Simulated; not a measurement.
# HfTiCu2, r2SCAN: a self-consistent calculation at fixed positions

Program: an electronic-structure code (development build), plane waves with its own PAW datasets. The cell is a known structure type with other elements put in, then strained and with its atoms displaced. It was generated, and needn't be a real material.

## Input

Lengths are in Å, energies in eV and positions fractional. Keys for the starting density, mixing and convergence are left out.

```yaml
crystal:
  lattice:
    - [-0.005615, 3.1265, 3.050968]
    - [3.170697, -0.007469, 3.052823]
    - [3.190508, 3.148165, -0.02728]
  atoms:
    - { symbol: Hf, position: [0.973322, 0.02791, 0.999871] }
    - { symbol: Ti, position: [0.451275, 0.503596, 0.560801] }
    - { symbol: Cu, position: [0.246611, 0.280518, 0.172849] }
    - { symbol: Cu, position: [0.731181, 0.717062, 0.774344] }
kpoints:
  mp_grid: { grid: [5, 5, 5], shift: [0.0, 0.5, 0.0] }
magnetization:
  spin_polarized: false
scf:
  occupations: { method: gaussian, width: 0.1108 }
  lower_state_search: "off"
hamiltonian:
  pseudopotentials: { kind: paw }
  xc: r2scan
basis:
  ecutwfc: 500
```

## Result

- Free energy: -31499.4062 eV per cell, -7874.8516 eV per atom (its zero depends on the PAW datasets)
- Energy extrapolated to zero smearing: -31499.3827 eV per cell
- Valence electrons: 76
- k-points at the start of the run: 63
- Spin: not polarised

Electrons near each atom are the smooth valence density's integral over a sphere (radii in Å: Hf 1.40, Ti 1.40, Cu 1.40). The spheres may overlap, only waves up to 11 Å⁻¹ are summed, and the values aren't ionic charges.

| Atom | Electrons |
|---|---|
| Hf 1 | 24.08 |
| Ti 2 | 10.96 |
| Cu 3 | 19.01 |
| Cu 4 | 18.92 |

Long-wave Fourier components of the smooth valence density, as its integral over the cell times exp(-iG·r), in electrons:

| h k l | d, Å | Re | Im |
|---|---|---|---|
| 0 0 1 | 3.639 | 21.5 | 4.82 |
| 0 1 0 | 3.609 | 4.51 | -3.25 |
| 1 0 0 | 3.606 | 9.65 | 0.61 |
| 1 1 1 | 3.597 | 8.92 | 0.14 |
| 0 1 1 | 3.183 | -4.56 | -11.4 |
| 1 0 1 | 3.141 | -2.76 | -4.31 |
| 1 1 0 | 3.065 | -3.79 | -0.27 |
| 1 1 2 | 2.241 | 39.4 | 6.48 |
| 1 -1 0 | 2.231 | 42.2 | 7.83 |
| 1 0 -1 | 2.217 | 40.2 | 3.46 |
| 0 1 -1 | 2.204 | 39.2 | -3.80 |
| 1 2 1 | 2.199 | 41.8 | 2.93 |
| 2 1 1 | 2.184 | 41.4 | 10.7 |
| 0 1 2 | 1.919 | -0.49 | -1.93 |

This state isn't known to be the ground state.
